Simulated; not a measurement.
# SnLiPd2, r2SCAN: a self-consistent calculation at fixed positions

Program: an electronic-structure code (development build), plane waves with its own PAW datasets. The cell matches entry 1538716 of the Crystallography Open Database, at 1.025 times its volume per atom.

## Input

Lengths are in Å, energies in eV and positions fractional. Keys for the starting density, mixing and convergence are left out.

```yaml
crystal:
  lattice:
    - [0.0, 3.157881, 3.157881]
    - [3.157881, 0.0, 3.157881]
    - [3.157881, 3.157881, 0.0]
  atoms:
    - { symbol: Sn, position: [0.0, 0.0, 0.0] }
    - { symbol: Li, position: [0.5, 0.5, 0.5] }
    - { symbol: Pd, position: [0.25, 0.25, 0.25] }
    - { symbol: Pd, position: [0.75, 0.75, 0.75] }
kpoints:
  mp_grid: { grid: [5, 5, 5], shift: [0.0, 0.0, 0.0] }
magnetization:
  spin_polarized: false
scf:
  occupations: { method: gaussian, width: 0.0205 }
  lower_state_search: "off"
hamiltonian:
  pseudopotentials: { kind: paw }
  xc: r2scan
basis:
  ecutwfc: 500
```

## Result

- Free energy: -20217.8380 eV per cell, -5054.4595 eV per atom (its zero depends on the PAW datasets)
- Energy extrapolated to zero smearing: -20217.8375 eV per cell
- Valence electrons: 53
- k-points at the start of the run: 10
- Spin: not polarised

Electrons near each atom are the smooth valence density's integral over a sphere (radii in Å: Sn 1.40, Li 1.40, Pd 1.40). The spheres may overlap, only waves up to 11 Å⁻¹ are summed, and the values aren't ionic charges.

| Atom | Electrons |
|---|---|
| Sn 1 | 12.41 |
| Li 2 | 2.93 |
| Pd 3 | 17.35 |
| Pd 4 | 17.35 |

Long-wave Fourier components of the smooth valence density, as its integral over the cell times exp(-iG·r), in electrons:

| h k l | d, Å | Re | Im |
|---|---|---|---|
| 0 0 1 | 3.646 | 7.36 | 0.00 |
| 0 1 0 | 3.646 | 7.36 | 0.00 |
| 1 0 0 | 3.646 | 7.36 | 0.00 |
| 1 1 1 | 3.646 | 7.36 | 0.00 |
| 0 1 1 | 3.158 | -13.9 | 0.00 |
| 1 0 1 | 3.158 | -13.9 | 0.00 |
| 1 1 0 | 3.158 | -13.9 | 0.00 |
| 0 1 -1 | 2.233 | 24.8 | 0.00 |
| 1 0 -1 | 2.233 | 24.8 | 0.00 |
| 1 1 2 | 2.233 | 24.8 | 0.00 |
| 1 2 1 | 2.233 | 24.8 | 0.00 |
| 1 -1 0 | 2.233 | 24.8 | 0.00 |
| 2 1 1 | 2.233 | 24.8 | 0.00 |
| 0 1 2 | 1.904 | 3.41 | 0.00 |

This state isn't known to be the ground state.
